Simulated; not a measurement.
# Ni2As4, r2SCAN: a self-consistent calculation at fixed positions

Program: an electronic-structure code (development build), plane waves with its own PAW datasets. The cell is a known structure type with other elements put in, at an estimated volume. It was generated, and needn't be a real material.

## Input

Lengths are in Å, energies in eV and positions fractional. Keys for the starting density, mixing and convergence are left out.

```yaml
crystal:
  lattice:
    - [3.350892, 2.956402, 0.0]
    - [3.350892, -2.956402, 0.0]
    - [2.931133, 0.0, -5.155541]
  atoms:
    - { symbol: Ni, position: [0.5, 0.0, 0.0] }
    - { symbol: Ni, position: [0.0, 0.5, 0.5] }
    - { symbol: As, position: [0.3148, 0.0842, 0.6639] }
    - { symbol: As, position: [0.9158, 0.6852, 0.8361] }
    - { symbol: As, position: [0.6852, 0.9158, 0.3361] }
    - { symbol: As, position: [0.0842, 0.3148, 0.1639] }
kpoints:
  mp_grid: { grid: [4, 4, 4], shift: [0.5, 0.5, 0.0] }
magnetization:
  spin_polarized: false
scf:
  occupations: { method: cold, width: 0.101 }
  lower_state_search: "off"
hamiltonian:
  pseudopotentials: { kind: paw }
  xc: r2scan
basis:
  ecutwfc: 500
```

## Result

- Free energy: -31149.6932 eV per cell, -5191.6155 eV per atom (its zero depends on the PAW datasets)
- Energy extrapolated to zero smearing: -31149.6932 eV per cell
- Valence electrons: 96
- k-points at the start of the run: 22
- Spin: not polarised

Electrons near each atom are the smooth valence density's integral over a sphere (radii in Å: Ni 1.38, As 1.40). The spheres may overlap, only waves up to 11 Å⁻¹ are summed, and the values aren't ionic charges.

| Atom | Electrons |
|---|---|
| Ni 1 | 17.94 |
| Ni 2 | 17.94 |
| As 3 | 14.39 |
| As 4 | 14.39 |
| As 5 | 14.39 |
| As 6 | 14.39 |

Long-wave Fourier components of the smooth valence density, as the integral over the cell of the density times exp(-iG·r), in electrons:

| h k l | d, Å | Re | Im |
|---|---|---|---|
| 1 0 0 | 4.150 | 11.1 | 0.00 |
| 0 1 0 | 4.150 | 11.1 | 0.00 |
| 1 0 1 | 3.991 | -7.07 | 0.00 |
| 0 1 1 | 3.991 | 7.07 | 0.00 |
| 1 -1 0 | 2.956 | -22.2 | 0.00 |
| 1 1 0 | 2.913 | -58.7 | 0.00 |
| 0 1 -1 | 2.789 | 20.8 | 0.00 |
| 1 0 -1 | 2.789 | -20.8 | 0.00 |
| 1 1 2 | 2.705 | -31.3 | 0.00 |
| 1 0 2 | 2.647 | -27.1 | 0.00 |
| 0 1 2 | 2.647 | -27.1 | 0.00 |
| 0 0 2 | 2.578 | 8.18 | 0.00 |
| 1 -1 1 | 2.565 | 30.5 | 0.00 |
| 1 -1 -1 | 2.565 | -30.5 | 0.00 |

This state isn't known to be the ground state. Spin polarisation was switched off, and a magnetic state may lie much lower.
